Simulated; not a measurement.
# Be8Fe4, r2SCAN: a self-consistent calculation at fixed positions

Program: an electronic-structure code (development build), plane waves with its own PAW datasets. The cell is strained, with displaced atoms. It was generated, and needn't be a real material.

## Input

Lengths are in Å, energies in eV and positions fractional. Keys for the starting density, mixing and convergence are left out.

```yaml
crystal:
  lattice:
    - [4.202272, 0.055497, 0.060278]
    - [-2.053074, 3.598766, -0.06596]
    - [0.098074, -0.067299, 6.749898]
  atoms:
    - { symbol: Be, position: [0.843822, 0.667816, 0.225075] }
    - { symbol: Be, position: [0.190027, 0.848433, 0.745047] }
    - { symbol: Be, position: [0.35313, 0.216801, 0.243425] }
    - { symbol: Be, position: [0.171378, 0.308336, 0.738954] }
    - { symbol: Be, position: [0.839615, 0.180413, 0.261368] }
    - { symbol: Be, position: [0.661242, 0.823181, 0.744929] }
    - { symbol: Be, position: [0.989323, 0.019882, 0.993806] }
    - { symbol: Be, position: [0.983068, 0.972889, 0.479985] }
    - { symbol: Fe, position: [0.33626, 0.680342, 0.070099] }
    - { symbol: Fe, position: [0.703423, 0.344372, 0.555827] }
    - { symbol: Fe, position: [0.352157, 0.682743, 0.436162] }
    - { symbol: Fe, position: [0.660367, 0.338481, 0.948509] }
kpoints:
  mp_grid: { grid: [5, 5, 3], shift: [0.0, 0.5, 0.0] }
magnetization:
  spin_polarized: false
scf:
  occupations: { method: fermi_dirac, width: 0.0163 }
  lower_state_search: "off"
hamiltonian:
  pseudopotentials: { kind: paw }
  xc: r2scan
basis:
  ecutwfc: 500
```

## Result

- Free energy: -18689.2931 eV per cell, -1557.4411 eV per atom (its zero depends on the PAW datasets)
- Energy extrapolated to zero smearing: -18689.2851 eV per cell
- Valence electrons: 80
- k-points at the start of the run: 38
- Spin: not polarised

Electrons near each atom are the smooth valence density's integral over a sphere (radii in Å: Be 1.31, Fe 1.40). The spheres may overlap, only waves up to 11 Å⁻¹ are summed, and the values aren't ionic charges.

| Atom | Electrons |
|---|---|
| Be 1 | 2.78 |
| Be 2 | 2.58 |
| Be 3 | 2.68 |
| Be 4 | 2.57 |
| Be 5 | 2.75 |
| Be 6 | 2.59 |
| Be 7 | 2.61 |
| Be 8 | 2.65 |
| Fe 9 | 16.08 |
| Fe 10 | 16.05 |
| Fe 11 | 16.09 |
| Fe 12 | 16.06 |

Long-wave Fourier components of the smooth valence density, as its integral over the cell times exp(-iG·r), in electrons:

| h k l | d, Å | Re | Im |
|---|---|---|---|
| 0 0 1 | 6.747 | -0.10 | -2.44 |
| 1 0 0 | 3.677 | -21.9 | 1.98 |
| 0 1 0 | 3.625 | -21.6 | 1.56 |
| 1 -1 0 | 3.592 | -23.6 | 0.47 |
| 0 0 2 | 3.373 | 32.0 | -1.34 |
| 1 0 1 | 3.250 | -15.6 | 0.44 |
| 0 1 -1 | 3.221 | -14.0 | -0.82 |
| 1 -1 1 | 3.218 | 15.2 | -1.36 |
| 1 0 -1 | 3.208 | 12.0 | -3.59 |
| 0 1 1 | 3.166 | 14.2 | -0.52 |
| 1 -1 -1 | 3.126 | -12.0 | -2.99 |
| 1 0 2 | 2.505 | -13.5 | 1.60 |
| 1 -1 2 | 2.503 | -14.8 | 0.60 |
| 0 1 -2 | 2.495 | -14.2 | -1.88 |

This state isn't known to be the ground state.
